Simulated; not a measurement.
# As8Th4, a composed functional: a self-consistent calculation at fixed positions

Program: an electronic-structure code (development build), plane waves with its own PAW datasets. The cell is disordered. It was generated, and needn't be a real material.

## Input

Lengths are in Å, energies in eV and positions fractional. Keys for the starting density, mixing and convergence are left out.

```yaml
crystal:
  lattice:
    - [8.030767, -1.493757, -0.069879]
    - [-0.659598, 7.021865, 1.374262]
    - [-0.42699, -0.572939, 5.740199]
  atoms:
    - { symbol: As, position: [0.941881, 0.272758, 0.898877] }
    - { symbol: As, position: [0.4999, 0.161544, 0.775682] }
    - { symbol: As, position: [0.818785, 0.990207, 0.64142] }
    - { symbol: As, position: [0.632293, 0.360119, 0.407982] }
    - { symbol: As, position: [0.309342, 0.383432, 0.248134] }
    - { symbol: As, position: [0.852818, 0.675427, 0.496213] }
    - { symbol: As, position: [0.182671, 0.106355, 0.594322] }
    - { symbol: As, position: [0.923759, 0.285083, 0.341326] }
    - { symbol: Th, position: [0.066161, 0.907685, 0.085137] }
    - { symbol: Th, position: [0.51364, 0.937198, 0.264101] }
    - { symbol: Th, position: [0.209607, 0.630667, 0.674338] }
    - { symbol: Th, position: [0.623596, 0.58769, 0.922892] }
kpoints:
  mp_grid: { grid: [3, 3, 3], shift: [0.0, 0.5, 0.5] }
magnetization:
  spin_polarized: false
scf:
  occupations: { method: fermi_dirac }
  lower_state_search: "off"
hamiltonian:
  pseudopotentials: { kind: paw }
  xc: { exchange: r2scan, correlation: pbe }
basis:
  ecutwfc: 500
```

## Result

- Free energy: -91882.1354 eV per cell, -7656.8446 eV per atom (its zero depends on the PAW datasets)
- Energy extrapolated to zero smearing: -91881.9467 eV per cell
- Valence electrons: 168
- k-points at the start of the run: 14
- Spin: not polarised

Electrons near each atom are the smooth valence density's integral over a sphere (radii in Å: As 1.40, Th 1.40). The spheres may overlap, only waves up to 11 Å⁻¹ are summed, and the values aren't ionic charges.

| Atom | Electrons |
|---|---|
| As 1 | 14.03 |
| As 2 | 13.99 |
| As 3 | 14.12 |
| As 4 | 14.14 |
| As 5 | 13.87 |
| As 6 | 14.14 |
| As 7 | 13.96 |
| As 8 | 13.96 |
| Th 9 | 8.44 |
| Th 10 | 8.43 |
| Th 11 | 8.41 |
| Th 12 | 8.46 |

Long-wave Fourier components of the smooth valence density, as its integral over the cell times exp(-iG·r), in electrons:

| h k l | d, Å | Re | Im |
|---|---|---|---|
| 1 0 0 | 7.859 | 11.6 | 14.0 |
| 0 1 0 | 6.892 | 3.73 | -33.3 |
| 1 -1 0 | 6.039 | 9.88 | -4.15 |
| 0 0 1 | 5.752 | -27.7 | 5.51 |
| 1 0 -1 | 4.727 | -2.06 | -14.2 |
| 0 1 1 | 4.616 | -4.93 | 21.7 |
| 1 1 0 | 4.609 | 2.36 | -1.55 |
| 1 0 1 | 4.560 | -9.59 | -5.92 |
| 1 -1 -1 | 4.401 | -9.14 | 14.1 |
| 0 1 -1 | 4.240 | 2.09 | -19.2 |
| 1 -1 1 | 3.964 | -3.26 | 12.1 |
| 2 0 0 | 3.929 | 3.55 | 11.1 |
| 2 -1 0 | 3.888 | 5.03 | 13.9 |
| 1 1 1 | 3.661 | -0.18 | -8.85 |

This state isn't known to be the ground state.
